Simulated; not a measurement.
# Ru2Si2Gd2, RPBE: a self-consistent calculation at fixed positions

Program: an electronic-structure code (development build), plane waves with its own PAW datasets. The cell is a slab in vacuum. It was generated, and needn't be a real material.

## Input

Lengths are in Å, energies in eV and positions fractional. Keys for the starting density, mixing and convergence are left out.

```yaml
crystal:
  lattice:
    - [4.363431, 0.0, 0.0]
    - [-0.162381, 6.66243, 0.0]
    - [0.0, 0.0, 19.29378751]
  atoms:
    - { symbol: Ru, position: [0.810534, 0.003208, 0.55944368] }
    - { symbol: Ru, position: [0.251281, 0.000339, 0.44055632] }
    - { symbol: Si, position: [0.249063, 0.837989, 0.55014242] }
    - { symbol: Si, position: [0.75051, 0.17417, 0.44557607] }
    - { symbol: Gd, position: [0.261945, 0.327553, 0.55748046] }
    - { symbol: Gd, position: [0.782354, 0.680483, 0.44266453] }
kpoints:
  mp_grid: { grid: [4, 3, 1], shift: [0.0, 0.0, 0.0] }
magnetization:
  spin_polarized: false
scf:
  occupations: { method: cold, width: 0.021 }
  lower_state_search: "off"
hamiltonian:
  pseudopotentials: { kind: paw }
  xc: rpbe
efield:
  axis: 3
  dipole_correction: true
basis:
  ecutwfc: 420
```

## Result

- Free energy: -31720.6686 eV per cell, -5286.7781 eV per atom (its zero depends on the PAW datasets)
- Energy extrapolated to zero smearing: -31720.6686 eV per cell
- Valence electrons: 76
- k-points at the start of the run: 7
- Spin: not polarised

Electrons near each atom are the smooth valence density's integral over a sphere (radii in Å: Ru 1.40, Si 1.40, Gd 1.40). The spheres may overlap, only waves up to 11 Å⁻¹ are summed, and the values aren't ionic charges.

| Atom | Electrons |
|---|---|
| Ru 1 | 15.20 |
| Ru 2 | 15.17 |
| Si 3 | 3.57 |
| Si 4 | 3.35 |
| Gd 5 | 15.81 |
| Gd 6 | 15.81 |

Long-wave Fourier components of the smooth valence density, as the integral over the cell of the density times exp(-iG·r), in electrons:

| h k l | d, Å | Re | Im |
|---|---|---|---|
| 0 0 1 | 19.294 | -69.9 | -0.09 |
| 0 0 2 | 9.647 | 53.3 | 0.13 |
| 0 1 0 | 6.662 | 18.1 | -0.09 |
| 0 0 3 | 6.431 | -30.6 | -0.12 |
| 0 1 1 | 6.298 | -8.56 | -0.17 |
| 0 1 -1 | 6.298 | -24.5 | 0.27 |
| 0 1 2 | 5.482 | -2.26 | 0.44 |
| 0 1 -2 | 5.482 | 26.8 | -0.34 |
| 0 0 4 | 4.823 | 7.20 | 0.05 |
| 0 1 3 | 4.627 | 12.1 | -0.63 |
| 0 1 -3 | 4.627 | -25.2 | 0.32 |
| 1 0 0 | 4.362 | 6.36 | -1.16 |
| 1 0 1 | 4.255 | -3.95 | 1.54 |
| 1 0 -1 | 4.255 | -7.77 | 0.62 |

A later search on this cell and these settings reached a state 1.6 meV per atom lower, so the state above isn't the ground state. Spin polarisation was switched off, and a magnetic state may lie much lower.
